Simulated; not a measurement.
# Si2I4, r2SCAN: a self-consistent calculation at fixed positions

Program: an electronic-structure code (development build), plane waves with its own PAW datasets. The cell is a known structure type with other elements put in, at an estimated volume. It was generated, and needn't be a real material.

## Input

Lengths are in Å, energies in eV and positions fractional. Keys for the starting density, mixing and convergence are left out.

```yaml
crystal:
  lattice:
    - [4.392934, 0.0, 0.0]
    - [0.991744, 6.865258, 0.0]
    - [2.012133, 0.8842, 6.891954]
  atoms:
    - { symbol: Si, position: [0.607, 0.1395, 0.9628] }
    - { symbol: Si, position: [0.393, 0.8605, 0.0372] }
    - { symbol: I, position: [0.44239, 0.22834, 0.66245] }
    - { symbol: I, position: [0.55761, 0.77166, 0.33755] }
    - { symbol: I, position: [0.18239, 0.3085, 0.19424] }
    - { symbol: I, position: [0.81761, 0.6915, 0.80576] }
kpoints:
  mp_grid: { grid: [4, 3, 3], shift: [0.0, 0.0, 0.0] }
magnetization:
  spin_polarized: false
scf:
  occupations: { method: cold, width: 0.0937 }
  lower_state_search: "off"
hamiltonian:
  pseudopotentials: { kind: paw }
  xc: r2scan
basis:
  ecutwfc: 500
```

## Result

- Free energy: -31389.5180 eV per cell, -5231.5863 eV per atom (its zero depends on the PAW datasets)
- Energy extrapolated to zero smearing: -31389.5162 eV per cell
- Valence electrons: 76
- k-points at the start of the run: 19
- Spin: not polarised

Electrons near each atom are the smooth valence density's integral over a sphere (radii in Å: Si 1.40, I 1.40). The spheres may overlap, only waves up to 11 Å⁻¹ are summed, and the values aren't ionic charges.

| Atom | Electrons |
|---|---|
| Si 1 | 3.43 |
| Si 2 | 3.43 |
| I 3 | 15.14 |
| I 4 | 15.14 |
| I 5 | 15.14 |
| I 6 | 15.14 |

Long-wave Fourier components of the smooth valence density, as its integral over the cell times exp(-iG·r), in electrons:

| h k l | d, Å | Re | Im |
|---|---|---|---|
| 0 0 1 | 6.892 | 0.49 | 0.00 |
| 0 1 0 | 6.809 | -2.83 | 0.00 |
| 0 1 1 | 5.185 | -2.33 | 0.00 |
| 0 1 -1 | 4.562 | -2.37 | 0.00 |
| 1 0 0 | 4.197 | -16.4 | 0.00 |
| 1 0 1 | 4.090 | -1.49 | 0.00 |
| 1 1 1 | 3.817 | -22.7 | 0.00 |
| 1 1 0 | 3.751 | -35.4 | 0.00 |
| 0 0 2 | 3.446 | -24.9 | 0.00 |
| 1 -1 0 | 3.418 | 18.1 | 0.00 |
| 0 2 0 | 3.405 | -38.3 | 0.00 |
| 1 -1 1 | 3.261 | 32.9 | 0.00 |
| 0 1 2 | 3.246 | -25.1 | 0.00 |
| 1 0 -1 | 3.229 | 23.9 | 0.00 |

This state isn't known to be the ground state.
